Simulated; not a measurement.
# O7Ag2La2Ti2, a composed functional: a self-consistent calculation at fixed positions

Program: an electronic-structure code (development build), plane waves with its own PAW datasets. The cell is a crystal's, with a point defect. It was generated, and needn't be a real material.

## Input

Lengths are in Å, energies in eV and positions fractional. Keys for the starting density, mixing and convergence are left out.

```yaml
crystal:
  lattice:
    - [3.764068, 0.001818, 0.008522]
    - [0.001818, 3.775685, -0.001614]
    - [0.030192, -0.005717, 13.41491]
  atoms:
    - { symbol: O, position: [0.003096, 0.990703, 0.242656] }
    - { symbol: O, position: [0.48566, 0.494217, 0.241774] }
    - { symbol: O, position: [0.491356, 0.503436, 0.759799] }
    - { symbol: O, position: [0.003581, 0.001842, 0.760476] }
    - { symbol: Ag, position: [0.0049, 0.505705, 0.579789] }
    - { symbol: Ag, position: [0.493551, 0.000828, 0.417015] }
    - { symbol: La, position: [0.993183, 0.506342, 0.891878] }
    - { symbol: La, position: [0.504545, 0.986014, 0.108891] }
    - { symbol: Ti, position: [0.007851, 0.518171, 0.272009] }
    - { symbol: Ti, position: [0.512657, 0.998948, 0.725178] }
    - { symbol: O, position: [0.997705, 0.509561, 0.07546] }
    - { symbol: O, position: [0.481027, 0.983294, 0.923939] }
    - { symbol: O, position: [0.993973, 0.498132, 0.402567] }
kpoints:
  mp_grid: { grid: [5, 5, 2], shift: [0.0, 0.5, 0.5] }
magnetization:
  spin_polarized: false
scf:
  occupations: { method: fermi_dirac, width: 0.02 }
  lower_state_search: "off"
hamiltonian:
  pseudopotentials: { kind: paw }
  xc: { exchange: r2scan, correlation: pbe }
basis:
  ecutwfc: 500
```

## Result

- Free energy: -36740.4212 eV per cell, -2826.1862 eV per atom (its zero depends on the PAW datasets)
- Energy extrapolated to zero smearing: -36740.4192 eV per cell
- Valence electrons: 126
- k-points at the start of the run: 25
- Spin: not polarised

Electrons near each atom are the smooth valence density's integral over a sphere (radii in Å: O 0.95, Ag 1.40, La 1.40, Ti 1.40). The spheres may overlap, only waves up to 11 Å⁻¹ are summed, and the values aren't ionic charges.

| Atom | Electrons |
|---|---|
| O 1 | 5.82 |
| O 2 | 5.82 |
| O 3 | 5.79 |
| O 4 | 5.79 |
| Ag 5 | 17.83 |
| Ag 6 | 17.76 |
| La 7 | 8.14 |
| La 8 | 8.13 |
| Ti 9 | 12.44 |
| Ti 10 | 11.45 |
| O 11 | 5.67 |
| O 12 | 5.66 |
| O 13 | 5.69 |

Long-wave Fourier components of the smooth valence density, as its integral over the cell times exp(-iG·r), in electrons:

| h k l | d, Å | Re | Im |
|---|---|---|---|
| 0 0 1 | 13.415 | -12.7 | -3.80 |
| 0 0 2 | 6.707 | -12.6 | 5.71 |
| 0 0 3 | 4.472 | -0.11 | -4.73 |
| 0 1 0 | 3.776 | -5.03 | 3.16 |
| 1 0 0 | 3.764 | 5.11 | -1.69 |
| 0 1 -1 | 3.635 | 3.29 | -2.17 |
| 0 1 1 | 3.634 | 4.65 | 3.80 |
| 1 0 1 | 3.628 | -4.93 | -2.58 |
| 1 0 -1 | 3.620 | -3.07 | 3.46 |
| 0 0 4 | 3.354 | 3.67 | 2.41 |
| 0 1 -2 | 3.291 | -2.39 | -13.2 |
| 0 1 2 | 3.289 | -1.68 | 12.7 |
| 1 0 2 | 3.289 | 2.68 | -12.7 |
| 1 0 -2 | 3.276 | 1.27 | 12.8 |

This state isn't known to be the ground state.
